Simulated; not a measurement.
# Sm2Ni2Al8, r2SCAN: a self-consistent calculation at fixed positions

Program: an electronic-structure code (development build), plane waves with its own PAW datasets. The cell is strained, with displaced atoms. It was generated, and needn't be a real material.

## Input

Lengths are in Å, energies in eV and positions fractional. Keys for the starting density, mixing and convergence are left out.

```yaml
crystal:
  lattice:
    - [4.132348, -0.00484, -0.01189]
    - [2.075384, -7.765539, -0.003422]
    - [0.019193, 0.002141, -6.648484]
  atoms:
    - { symbol: Sm, position: [0.376551, 0.224699, 0.770005] }
    - { symbol: Sm, position: [0.597852, 0.768234, 0.250214] }
    - { symbol: Ni, position: [0.700366, 0.550134, 0.745078] }
    - { symbol: Ni, position: [0.273906, 0.446644, 0.275619] }
    - { symbol: Al, position: [0.200436, 0.614712, 0.954438] }
    - { symbol: Al, position: [0.820324, 0.374276, 0.45694] }
    - { symbol: Al, position: [0.791227, 0.392509, 0.066832] }
    - { symbol: Al, position: [0.208141, 0.610335, 0.562257] }
    - { symbol: Al, position: [0.581041, 0.855737, 0.728785] }
    - { symbol: Al, position: [0.395401, 0.152902, 0.247437] }
    - { symbol: Al, position: [0.999995, 0.001218, 0.005728] }
    - { symbol: Al, position: [0.017715, 0.996503, 0.507513] }
kpoints:
  mp_grid: { grid: [5, 3, 3], shift: [0.5, 0.5, 0.5] }
magnetization:
  spin_polarized: false
scf:
  occupations: { method: gaussian, width: 0.046 }
  lower_state_search: standard
hamiltonian:
  pseudopotentials: { kind: paw }
  xc: r2scan
basis:
  ecutwfc: 500
```

## Result

- Free energy: -32526.2187 eV per cell, -2710.5182 eV per atom (its zero depends on the PAW datasets)
- Energy extrapolated to zero smearing: -32526.2151 eV per cell
- Valence electrons: 92
- k-points at the start of the run: 23
- Spin: not polarised

Electrons near each atom are the smooth valence density's integral over a sphere (radii in Å: Sm 1.40, Ni 1.38, Al 1.40). The spheres may overlap, only waves up to 11 Å⁻¹ are summed, and the values aren't ionic charges.

| Atom | Electrons |
|---|---|
| Sm 1 | 13.79 |
| Sm 2 | 13.78 |
| Ni 3 | 18.05 |
| Ni 4 | 18.09 |
| Al 5 | 2.25 |
| Al 6 | 2.33 |
| Al 7 | 2.28 |
| Al 8 | 2.39 |
| Al 9 | 2.12 |
| Al 10 | 2.15 |
| Al 11 | 1.97 |
| Al 12 | 2.02 |

Long-wave Fourier components of the smooth valence density, as its integral over the cell times exp(-iG·r), in electrons:

| h k l | d, Å | Re | Im |
|---|---|---|---|
| 0 1 0 | 7.763 | -28.3 | -0.37 |
| 0 0 1 | 6.648 | -1.81 | 0.09 |
| 0 1 -1 | 5.051 | -7.11 | -1.19 |
| 0 1 1 | 5.048 | 13.1 | -0.52 |
| 1 1 0 | 3.996 | -16.9 | -2.21 |
| 1 0 0 | 3.991 | -21.8 | -2.30 |
| 0 2 0 | 3.882 | 5.79 | -0.37 |
| 1 1 1 | 3.433 | 14.7 | 0.49 |
| 1 0 1 | 3.430 | -15.9 | -0.31 |
| 1 1 -1 | 3.417 | -15.6 | -2.27 |
| 1 0 -1 | 3.413 | 15.1 | 2.40 |
| 0 2 -1 | 3.353 | -25.3 | -2.74 |
| 0 2 1 | 3.351 | 18.9 | -0.90 |
| 0 0 2 | 3.324 | -44.4 | 5.39 |

This state isn't known to be the ground state.
